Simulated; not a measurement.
# PdTe, PBEsol: a self-consistent calculation at fixed positions

Program: an electronic-structure code (development build), plane waves with its own PAW datasets. The cell is a known structure type with other elements put in, at an estimated volume. It was generated, and needn't be a real material.

## Input

Lengths are in Å, energies in eV and positions fractional. Keys for the starting density, mixing and convergence are left out.

```yaml
crystal:
  lattice:
    - [0.0, 3.01123927, 3.01123927]
    - [3.01123927, 0.0, 3.01123927]
    - [3.01123927, 3.01123927, 0.0]
  atoms:
    - { symbol: Pd, position: [0.0, 0.0, 0.0] }
    - { symbol: Te, position: [0.25, 0.25, 0.25] }
kpoints:
  mp_grid: { grid: [5, 5, 5], shift: [0.0, 0.0, 0.0] }
magnetization:
  spin_polarized: false
scf:
  occupations: { method: fermi_dirac }
  lower_state_search: "off"
hamiltonian:
  pseudopotentials: { kind: paw }
  xc: pbesol
basis:
  ecutwfc: 420
```

## Result

- Free energy: -13808.3602 eV per cell, -6904.1801 eV per atom (its zero depends on the PAW datasets)
- Energy extrapolated to zero smearing: -13808.3251 eV per cell
- Valence electrons: 34
- k-points at the start of the run: 10
- Spin: not polarised

Electrons near each atom are the smooth valence density's integral over a sphere (radii in Å: Pd 1.40, Te 1.40). The spheres may overlap, only waves up to 11 Å⁻¹ are summed, and the values aren't ionic charges.

| Atom | Electrons |
|---|---|
| Pd 1 | 17.35 |
| Te 2 | 14.14 |

Long-wave Fourier components of the smooth valence density, as its integral over the cell times exp(-iG·r), in electrons:

| h k l | d, Å | Re | Im |
|---|---|---|---|
| 0 0 1 | 3.477 | 12.9 | -10.5 |
| 0 1 0 | 3.477 | 12.9 | -10.5 |
| 1 0 0 | 3.477 | 12.9 | -10.5 |
| 1 1 1 | 3.477 | 12.9 | 10.5 |
| 0 1 1 | 3.011 | 2.28 | 0.00 |
| 1 0 1 | 3.011 | 2.28 | 0.00 |
| 1 1 0 | 3.011 | 2.28 | 0.00 |
| 1 2 1 | 2.129 | 14.6 | 0.00 |
| 2 1 1 | 2.129 | 14.6 | 0.00 |
| 0 1 -1 | 2.129 | 14.6 | 0.00 |
| 1 0 -1 | 2.129 | 14.6 | 0.00 |
| 1 1 2 | 2.129 | 14.6 | 0.00 |
| 1 -1 0 | 2.129 | 14.6 | 0.00 |
| 0 1 2 | 1.816 | 6.28 | 5.20 |

This state isn't known to be the ground state.
